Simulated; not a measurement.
# Si3Pt6, a composed functional: a self-consistent calculation at fixed positions

Program: an electronic-structure code (development build), plane waves with its own PAW datasets. The cell is a known structure type with other elements put in, then strained and with its atoms displaced. It was generated, and needn't be a real material.

## Input

Lengths are in Å, energies in eV and positions fractional. Keys for the starting density, mixing and convergence are left out.

```yaml
crystal:
  lattice:
    - [6.683916, -0.155423, 0.07672]
    - [-3.476558, 5.620278, -0.081262]
    - [0.036381, -0.023492, 3.272703]
  atoms:
    - { symbol: Si, position: [0.009312, 0.999435, 0.515141] }
    - { symbol: Si, position: [0.331634, 0.65692, 0.97546] }
    - { symbol: Si, position: [0.668042, 0.336984, 0.999931] }
    - { symbol: Pt, position: [0.615907, 0.005394, 0.506454] }
    - { symbol: Pt, position: [0.396904, 0.391489, 0.46678] }
    - { symbol: Pt, position: [0.997284, 0.59749, 0.497012] }
    - { symbol: Pt, position: [0.249383, 0.002805, 0.000724] }
    - { symbol: Pt, position: [0.746324, 0.742072, 0.996978] }
    - { symbol: Pt, position: [0.99081, 0.24433, 0.999151] }
kpoints:
  mp_grid: { grid: [2, 2, 4], shift: [0, 0, 0] }
magnetization:
  spin_polarized: false
scf:
  occupations: { method: fermi_dirac }
hamiltonian:
  pseudopotentials: { kind: paw }
  xc:
    exchange: pbe
    correlation: pbe
    exx: { coeff: 0.485, omega: 0.288 }
basis:
  ecutwfc: 420
```

## Result

The hybrid ran on the mesh above. Its free energy and density were then corrected to a 3×3×6 mesh, by adding the change that a PBE run showed between the two meshes.

- Free energy: -77080.6591 eV per cell, -8564.5177 eV per atom (its zero depends on the PAW datasets)
- Valence electrons: 120
- k-points at the start of the run: 12
- Spin: not polarised

Electrons near each atom are the smooth valence density's integral over a sphere (radii in Å: Si 1.40, Pt 1.40). The spheres may overlap, only waves up to 11 Å⁻¹ are summed, and the values aren't ionic charges.

| Atom | Electrons |
|---|---|
| Si 1 | 4.93 |
| Si 2 | 3.72 |
| Si 3 | 3.90 |
| Pt 4 | 17.29 |
| Pt 5 | 17.37 |
| Pt 6 | 17.30 |
| Pt 7 | 17.56 |
| Pt 8 | 17.57 |
| Pt 9 | 17.57 |

Long-wave Fourier components of the smooth valence density, as the integral over the cell of the density times exp(-iG·r), in electrons:

| h k l | d, Å | Re | Im |
|---|---|---|---|
| 1 -1 0 | 5.842 | 6.76 | -0.28 |
| 1 0 0 | 5.602 | 6.77 | 1.96 |
| 0 1 0 | 5.537 | 5.82 | -1.71 |
| 2 -1 0 | 3.338 | -26.3 | -2.59 |
| 1 -2 0 | 3.297 | -22.7 | 2.58 |
| 0 0 1 | 3.272 | 1.35 | -1.60 |
| 1 1 0 | 3.168 | -22.0 | 1.76 |
| 2 -2 0 | 2.921 | 5.13 | -2.67 |
| 1 -1 1 | 2.888 | 14.4 | -2.54 |
| 1 0 1 | 2.839 | 12.2 | 1.02 |
| 0 1 -1 | 2.834 | 15.9 | -1.68 |
| 1 -1 -1 | 2.823 | 15.5 | 1.69 |
| 1 0 -1 | 2.811 | 15.5 | -1.57 |
| 2 0 0 | 2.801 | 3.92 | 0.53 |

This state isn't known to be the ground state.
